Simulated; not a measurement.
# CoNd3C4, PBE: a self-consistent calculation at fixed positions

Program: an electronic-structure code (development build), plane waves with its own PAW datasets. The cell is a known structure type with other elements put in, then strained and with its atoms displaced. It was generated, and needn't be a real material.

## Input

Lengths are in Å, energies in eV and positions fractional. Keys for the starting density, mixing and convergence are left out.

```yaml
crystal:
  lattice:
    - [0.044863, 4.609249, 0.000255]
    - [3.616147, 0.034848, 0.011725]
    - [1.809799, 2.321698, -6.418822]
  atoms:
    - { symbol: Co, position: [0.98272, 0.498554, 0.991444] }
    - { symbol: Nd, position: [0.526196, 0.990965, 0.009572] }
    - { symbol: Nd, position: [0.786363, 0.807843, 0.374564] }
    - { symbol: Nd, position: [0.197977, 0.231484, 0.643068] }
    - { symbol: C, position: [0.452696, 0.635306, 0.75633] }
    - { symbol: C, position: [0.800417, 0.640108, 0.750235] }
    - { symbol: C, position: [0.525398, 0.386583, 0.258943] }
    - { symbol: C, position: [0.197541, 0.401721, 0.269241] }
kpoints:
  mp_grid: { grid: [4, 5, 3], shift: [0.0, 0.5, 0.0] }
magnetization:
  spin_polarized: true
scf:
  occupations: { method: fermi_dirac, width: 0.1273 }
hamiltonian:
  pseudopotentials: { kind: paw }
  xc: pbe
basis:
  ecutwfc: 420
```

## Result

- Free energy: -28121.9930 eV per cell, -3515.2491 eV per atom (its zero depends on the PAW datasets)
- Energy extrapolated to zero smearing: -28121.6061 eV per cell
- Valence electrons: 75
- k-points at the start of the run: 31
- Spin: collinear
- Total spin moment of the cell: about 3.4 μB

Electrons near each atom are the smooth valence density's integral over a sphere (radii in Å: Co 1.39, Nd 1.40, C 1.06). The spheres may overlap, only waves up to 11 Å⁻¹ are summed, and the values aren't ionic charges. The spin moments are the program's own, from other spheres that don't overlap.

| Atom | Electrons | Spin moment, μB |
|---|---|---|
| Co 1 | 16.90 | 0.17 |
| Nd 2 | 11.92 | -2.79 |
| Nd 3 | 11.85 | 2.87 |
| Nd 4 | 11.91 | 2.79 |
| C 5 | 3.93 | -0.02 |
| C 6 | 3.93 | -0.01 |
| C 7 | 4.09 | -0.01 |
| C 8 | 3.95 | -0.01 |

Long-wave Fourier components of the smooth valence density, as its integral over the cell times exp(-iG·r), in electrons:

| h k l | d, Å | Re | Im |
|---|---|---|---|
| 0 0 1 | 6.425 | 11.5 | 1.05 |
| 1 0 0 | 4.338 | 6.31 | 2.99 |
| 1 0 1 | 4.338 | 10.8 | 4.78 |
| 0 1 0 | 3.486 | -9.88 | 0.66 |
| 0 1 1 | 3.475 | -4.08 | -1.32 |
| 0 0 2 | 3.212 | 8.39 | 1.83 |
| 1 0 -1 | 3.137 | -3.14 | 0.29 |
| 1 0 2 | 3.137 | -4.07 | 5.60 |
| 1 1 1 | 2.872 | -1.89 | -3.17 |
| 1 -1 0 | 2.818 | -2.02 | 2.76 |
| 0 1 -1 | 2.772 | -10.3 | 1.66 |
| 0 1 2 | 2.754 | -10.8 | -0.47 |
| 1 1 0 | 2.627 | -26.6 | 0.36 |
| 1 1 2 | 2.617 | -21.1 | -1.15 |

This state isn't known to be the ground state. An open f shell has many self-consistent states, and a run often ends in a higher one.
